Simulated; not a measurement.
# Tl26, r2SCAN: a self-consistent calculation at fixed positions

Program: an electronic-structure code (development build), plane waves with its own PAW datasets. The cell is a slab in vacuum. It was generated, and needn't be a real material.

## Input

Lengths are in Å, energies in eV and positions fractional. Keys for the starting density, mixing and convergence are left out.

```yaml
crystal:
  lattice:
    - [3.380508, 0.0, 0.0]
    - [-1.693512, -2.902037, 0.0]
    - [0.0, 0.0, 83.93208156]
  atoms:
    - { symbol: Tl, position: [0.65924, 0.257324, 0.10127236] }
    - { symbol: Tl, position: [0.527997, 0.268361, 0.1673483] }
    - { symbol: Tl, position: [0.704075, 0.416176, 0.22761054] }
    - { symbol: Tl, position: [0.643532, 0.139349, 0.28720333] }
    - { symbol: Tl, position: [0.562965, 0.260682, 0.35805141] }
    - { symbol: Tl, position: [0.690449, 0.321331, 0.42337562] }
    - { symbol: Tl, position: [0.688189, 0.30309, 0.4802364] }
    - { symbol: Tl, position: [0.613919, 0.133815, 0.5540708] }
    - { symbol: Tl, position: [0.492559, 0.202835, 0.61102789] }
    - { symbol: Tl, position: [0.672746, 0.351347, 0.67420913] }
    - { symbol: Tl, position: [0.560544, 0.219867, 0.74162116] }
    - { symbol: Tl, position: [0.664663, 0.301288, 0.79632214] }
    - { symbol: Tl, position: [0.722146, 0.488673, 0.86650731] }
    - { symbol: Tl, position: [0.294884, 0.598108, 0.1346502] }
    - { symbol: Tl, position: [0.394523, 0.639112, 0.19566135] }
    - { symbol: Tl, position: [0.336215, 0.727045, 0.25976822] }
    - { symbol: Tl, position: [0.451582, 0.645069, 0.3218705] }
    - { symbol: Tl, position: [0.29509, 0.72137, 0.38872715] }
    - { symbol: Tl, position: [0.385323, 0.780836, 0.456875] }
    - { symbol: Tl, position: [0.331139, 0.654801, 0.52052374] }
    - { symbol: Tl, position: [0.27911, 0.633428, 0.58288407] }
    - { symbol: Tl, position: [0.398234, 0.816007, 0.64906473] }
    - { symbol: Tl, position: [0.378478, 0.714165, 0.70808251] }
    - { symbol: Tl, position: [0.39733, 0.649578, 0.77091874] }
    - { symbol: Tl, position: [0.500149, 0.779404, 0.83697505] }
    - { symbol: Tl, position: [0.284293, 0.703139, 0.89872764] }
kpoints:
  mp_grid: { grid: [6, 6, 1], shift: [0.0, 0.0, 0.0] }
magnetization:
  spin_polarized: false
scf:
  occupations: { method: fermi_dirac, width: 0.0319 }
  lower_state_search: "off"
hamiltonian:
  pseudopotentials: { kind: paw }
  xc: r2scan
efield:
  axis: 3
  dipole_correction: true
basis:
  ecutwfc: 500
```

## Result

- Free energy: -297916.6486 eV per cell, -11458.3326 eV per atom (its zero depends on the PAW datasets)
- Energy extrapolated to zero smearing: -297916.6265 eV per cell
- Valence electrons: 338
- k-points at the start of the run: 20
- Spin: not polarised

Electrons near each atom are the smooth valence density's integral over a sphere (radii in Å: Tl 1.40). The spheres may overlap, only waves up to 11 Å⁻¹ are summed, and the values aren't ionic charges.

| Atom | Electrons |
|---|---|
| Tl 1 | 11.25 |
| Tl 2 | 11.37 |
| Tl 3 | 11.31 |
| Tl 4 | 11.41 |
| Tl 5 | 11.30 |
| Tl 6 | 11.28 |
| Tl 7 | 11.51 |
| Tl 8 | 11.36 |
| Tl 9 | 11.34 |
| Tl 10 | 11.44 |
| Tl 11 | 11.35 |
| Tl 12 | 11.40 |
| Tl 13 | 11.35 |
| Tl 14 | 11.29 |
| Tl 15 | 11.38 |
| Tl 16 | 11.42 |
| Tl 17 | 11.26 |
| Tl 18 | 11.31 |
| Tl 19 | 11.54 |
| Tl 20 | 11.26 |
| Tl 21 | 11.43 |
| Tl 22 | 11.43 |
| Tl 23 | 11.29 |
| Tl 24 | 11.48 |
| Tl 25 | 11.30 |
| Tl 26 | 11.26 |

Long-wave Fourier components of the smooth valence density, as its integral over the cell times exp(-iG·r), in electrons:

| h k l | d, Å | Re | Im |
|---|---|---|---|
| 0 0 1 | 83.932 | -65.6 | 1.45 |
| 0 0 2 | 41.966 | -59.6 | -3.58 |
| 0 0 3 | 27.977 | -44.0 | 1.54 |
| 0 0 4 | 20.983 | -24.4 | 3.66 |
| 0 0 5 | 16.786 | -8.29 | -1.64 |
| 0 0 6 | 13.989 | -5.56 | 2.26 |
| 0 0 7 | 11.990 | 13.5 | -6.27 |
| 0 0 8 | 10.492 | 14.2 | -1.84 |
| 0 0 9 | 9.326 | 22.9 | -3.83 |
| 0 0 10 | 8.393 | 3.34 | 23.3 |
| 0 0 11 | 7.630 | 4.54 | -10.8 |
| 0 0 12 | 6.994 | -4.09 | -7.90 |
| 0 0 13 | 6.456 | -1.39 | -0.68 |
| 0 0 14 | 5.995 | -11.9 | -1.86 |

This state isn't known to be the ground state.
